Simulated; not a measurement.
# BaCaNi4O8, a composed functional: a self-consistent calculation at fixed positions

Program: an electronic-structure code (development build), plane waves with its own PAW datasets. The cell is a known structure type with other elements put in, at an estimated volume. It was generated, and needn't be a real material.

## Input

Lengths are in Å, energies in eV and positions fractional. Keys for the starting density, mixing and convergence are left out.

```yaml
crystal:
  lattice:
    - [5.461558, 0.0, 0.0]
    - [-2.730779, 4.729848, 0.0]
    - [0.0, 0.0, 7.780725]
  atoms:
    - { symbol: Ba, position: [0.0, 0.0, 0.0] }
    - { symbol: Ca, position: [0.0, 0.0, 0.5] }
    - { symbol: Ni, position: [0.3333, 0.6667, 0.2364] }
    - { symbol: Ni, position: [0.3333, 0.6667, 0.7636] }
    - { symbol: Ni, position: [0.6667, 0.3333, 0.7636] }
    - { symbol: Ni, position: [0.6667, 0.3333, 0.2364] }
    - { symbol: O, position: [0.3333, 0.6667, 0.0] }
    - { symbol: O, position: [0.6667, 0.3333, 0.0] }
    - { symbol: O, position: [0.3297, 0.0, 0.3092] }
    - { symbol: O, position: [0.0, 0.3297, 0.3092] }
    - { symbol: O, position: [0.6703, 0.6703, 0.3092] }
    - { symbol: O, position: [0.0, 0.6703, 0.6908] }
    - { symbol: O, position: [0.6703, 0.0, 0.6908] }
    - { symbol: O, position: [0.3297, 0.3297, 0.6908] }
kpoints:
  mp_grid: { grid: [4, 4, 3], shift: [0.0, 0.0, 0.0] }
magnetization:
  spin_polarized: false
scf:
  occupations: { method: fermi_dirac }
  lower_state_search: "off"
hamiltonian:
  pseudopotentials: { kind: paw }
  xc: { exchange: r2scan, correlation: pbesol }
basis:
  ecutwfc: 500
```

## Result

- Free energy: -35755.6066 eV per cell, -2553.9719 eV per atom (its zero depends on the PAW datasets)
- Energy extrapolated to zero smearing: -35755.4285 eV per cell
- Valence electrons: 140
- k-points at the start of the run: 17
- Spin: not polarised

Electrons near each atom are the smooth valence density's integral over a sphere (radii in Å: Ba 1.40, Ca 1.40, Ni 1.38, O 0.95). The spheres may overlap, only waves up to 11 Å⁻¹ are summed, and the values aren't ionic charges.

| Atom | Electrons |
|---|---|
| Ba 1 | 7.30 |
| Ca 2 | 8.61 |
| Ni 3 | 18.09 |
| Ni 4 | 18.09 |
| Ni 5 | 18.09 |
| Ni 6 | 18.09 |
| O 7 | 5.62 |
| O 8 | 5.62 |
| O 9 | 5.62 |
| O 10 | 5.62 |
| O 11 | 5.62 |
| O 12 | 5.62 |
| O 13 | 5.62 |
| O 14 | 5.62 |

Long-wave Fourier components of the smooth valence density, as its integral over the cell times exp(-iG·r), in electrons:

| h k l | d, Å | Re | Im |
|---|---|---|---|
| 0 0 1 | 7.781 | 4.03 | 0.00 |
| 0 1 0 | 4.730 | -22.7 | 0.00 |
| 1 0 0 | 4.730 | -22.7 | 0.00 |
| 1 -1 0 | 4.730 | -22.7 | 0.00 |
| 0 1 1 | 4.042 | -9.61 | 0.00 |
| 0 1 -1 | 4.042 | -9.61 | 0.00 |
| 1 0 1 | 4.042 | -9.61 | 0.00 |
| 1 0 -1 | 4.042 | -9.61 | 0.00 |
| 1 -1 1 | 4.042 | -9.62 | 0.00 |
| 1 -1 -1 | 4.042 | -9.62 | 0.00 |
| 0 0 2 | 3.890 | -59.0 | 0.00 |
| 0 1 2 | 3.005 | 30.7 | 0.00 |
| 0 1 -2 | 3.005 | 30.7 | 0.00 |
| 1 0 2 | 3.005 | 30.7 | 0.00 |

This state isn't known to be the ground state.
